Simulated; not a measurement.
# Li4Se2, r2SCAN: a self-consistent calculation at fixed positions

Program: an electronic-structure code (development build), plane waves with its own PAW datasets. The cell is a known structure type with other elements put in, at an estimated volume, with no exact symmetry. It was generated, and needn't be a real material.

## Input

Lengths are in Å, energies in eV and positions fractional. Keys for the starting density, mixing and convergence are left out.

```yaml
crystal:
  lattice:
    - [-5.92833094, 3.01826128, 2.93542003]
    - [2.96648118, 0.01472361, 2.92532785]
    - [2.93406424, 2.91091727, 0.04714156]
  atoms:
    - { symbol: Li, position: [0.131509, 0.332353, 0.437087] }
    - { symbol: Li, position: [0.639291, 0.956548, 0.870403] }
    - { symbol: Li, position: [0.374455, 0.089858, 0.156137] }
    - { symbol: Li, position: [0.85053, 0.572376, 0.698999] }
    - { symbol: Se, position: [0.013726, 0.031837, 0.97578] }
    - { symbol: Se, position: [0.495234, 0.427792, 0.559768] }
kpoints:
  mp_grid: { grid: [3, 5, 5], shift: [0.5, 0.5, 0.5] }
magnetization:
  spin_polarized: false
scf:
  occupations: { method: fermi_dirac, width: 0.0185 }
  lower_state_search: "off"
hamiltonian:
  pseudopotentials: { kind: paw }
  xc: r2scan
basis:
  ecutwfc: 500
```

## Result

- Free energy: -11784.4436 eV per cell, -1964.0739 eV per atom (its zero depends on the PAW datasets)
- Energy extrapolated to zero smearing: -11784.4436 eV per cell
- Valence electrons: 44
- k-points at the start of the run: 38
- Spin: not polarised

Electrons near each atom are the smooth valence density's integral over a sphere (radii in Å: Li 1.40, Se 1.40). The spheres may overlap, only waves up to 11 Å⁻¹ are summed, and the values aren't ionic charges.

| Atom | Electrons |
|---|---|
| Li 1 | 3.06 |
| Li 2 | 3.09 |
| Li 3 | 2.95 |
| Li 4 | 2.88 |
| Se 5 | 15.25 |
| Se 6 | 15.29 |

Long-wave Fourier components of the smooth valence density, as its integral over the cell times exp(-iG·r), in electrons:

| h k l | d, Å | Re | Im |
|---|---|---|---|
| 1 0 0 | 6.859 | -0.23 | -1.40 |
| 1 -1 -1 | 3.558 | -0.90 | -0.03 |
| 0 1 0 | 3.509 | 1.80 | -9.16 |
| 0 0 1 | 3.496 | 0.71 | 7.24 |
| 2 0 0 | 3.430 | 22.6 | -1.40 |
| 0 1 1 | 3.408 | 24.7 | 0.15 |
| 1 -1 0 | 3.385 | 21.6 | -3.75 |
| 1 0 -1 | 3.336 | 23.3 | 2.11 |
| 2 -1 -1 | 2.957 | 14.6 | -2.95 |
| 1 0 1 | 2.933 | 13.9 | -1.17 |
| 1 1 0 | 2.915 | 13.2 | 1.34 |
| 1 1 1 | 2.715 | -0.37 | -1.78 |
| 2 -1 0 | 2.713 | 1.92 | 3.63 |
| 2 0 -1 | 2.668 | 0.00 | -5.91 |

This state isn't known to be the ground state.
